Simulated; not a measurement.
# Tl2F6NaSc, PBE: a self-consistent calculation at fixed positions

Program: an electronic-structure code (development build), plane waves with its own PAW datasets. The cell is a known structure type with other elements put in, at an estimated volume. It was generated, and needn't be a real material.

## Input

Lengths are in Å, energies in eV and positions fractional. Keys for the starting density, mixing and convergence are left out.

```yaml
crystal:
  lattice:
    - [0.0, 4.428558, 4.428558]
    - [4.428558, 0.0, 4.428558]
    - [4.428558, 4.428558, 0.0]
  atoms:
    - { symbol: Tl, position: [0.25, 0.25, 0.25] }
    - { symbol: Tl, position: [0.75, 0.75, 0.75] }
    - { symbol: F, position: [0.765, 0.235, 0.235] }
    - { symbol: F, position: [0.235, 0.765, 0.235] }
    - { symbol: F, position: [0.235, 0.765, 0.765] }
    - { symbol: F, position: [0.765, 0.235, 0.765] }
    - { symbol: F, position: [0.235, 0.235, 0.765] }
    - { symbol: F, position: [0.765, 0.765, 0.235] }
    - { symbol: Na, position: [0.5, 0.5, 0.5] }
    - { symbol: Sc, position: [0.0, 0.0, 0.0] }
kpoints:
  mp_grid: { grid: [4, 4, 4], shift: [0.0, 0.0, 0.0] }
magnetization:
  spin_polarized: false
scf:
  occupations: { method: tetrahedron }
  lower_state_search: "off"
hamiltonian:
  pseudopotentials: { kind: paw }
  xc: pbe
basis:
  ecutwfc: 420
```

## Result

- Free energy: -31372.8515 eV per cell, -3137.2851 eV per atom (its zero depends on the PAW datasets)
- Valence electrons: 88
- k-points at the start of the run: 8
- Spin: not polarised

Electrons near each atom are the smooth valence density's integral over a sphere (radii in Å: Tl 1.40, F 0.96, Na 1.40, Sc 1.40). The spheres may overlap, only waves up to 11 Å⁻¹ are summed, and the values aren't ionic charges.

| Atom | Electrons |
|---|---|
| Tl 1 | 11.08 |
| Tl 2 | 11.08 |
| F 3 | 6.69 |
| F 4 | 6.69 |
| F 5 | 6.69 |
| F 6 | 6.69 |
| F 7 | 6.69 |
| F 8 | 6.69 |
| Na 9 | 8.33 |
| Sc 10 | 9.85 |

Long-wave Fourier components of the smooth valence density, as its integral over the cell times exp(-iG·r), in electrons:

| h k l | d, Å | Re | Im |
|---|---|---|---|
| 0 0 1 | 5.114 | 4.39 | 0.00 |
| 0 1 0 | 5.114 | 4.39 | 0.00 |
| 1 0 0 | 5.114 | 4.39 | 0.00 |
| 1 1 1 | 5.114 | 4.39 | 0.00 |
| 0 1 1 | 4.429 | 9.80 | 0.00 |
| 1 0 1 | 4.429 | 9.80 | 0.00 |
| 1 1 0 | 4.429 | 9.80 | 0.00 |
| 0 1 -1 | 3.131 | 16.8 | 0.00 |
| 1 0 -1 | 3.131 | 16.8 | 0.00 |
| 1 1 2 | 3.131 | 16.8 | 0.00 |
| 1 2 1 | 3.131 | 16.8 | 0.00 |
| 1 -1 0 | 3.131 | 16.8 | 0.00 |
| 2 1 1 | 3.131 | 16.8 | 0.00 |
| 0 1 2 | 2.671 | -1.63 | 0.00 |

This state isn't known to be the ground state.
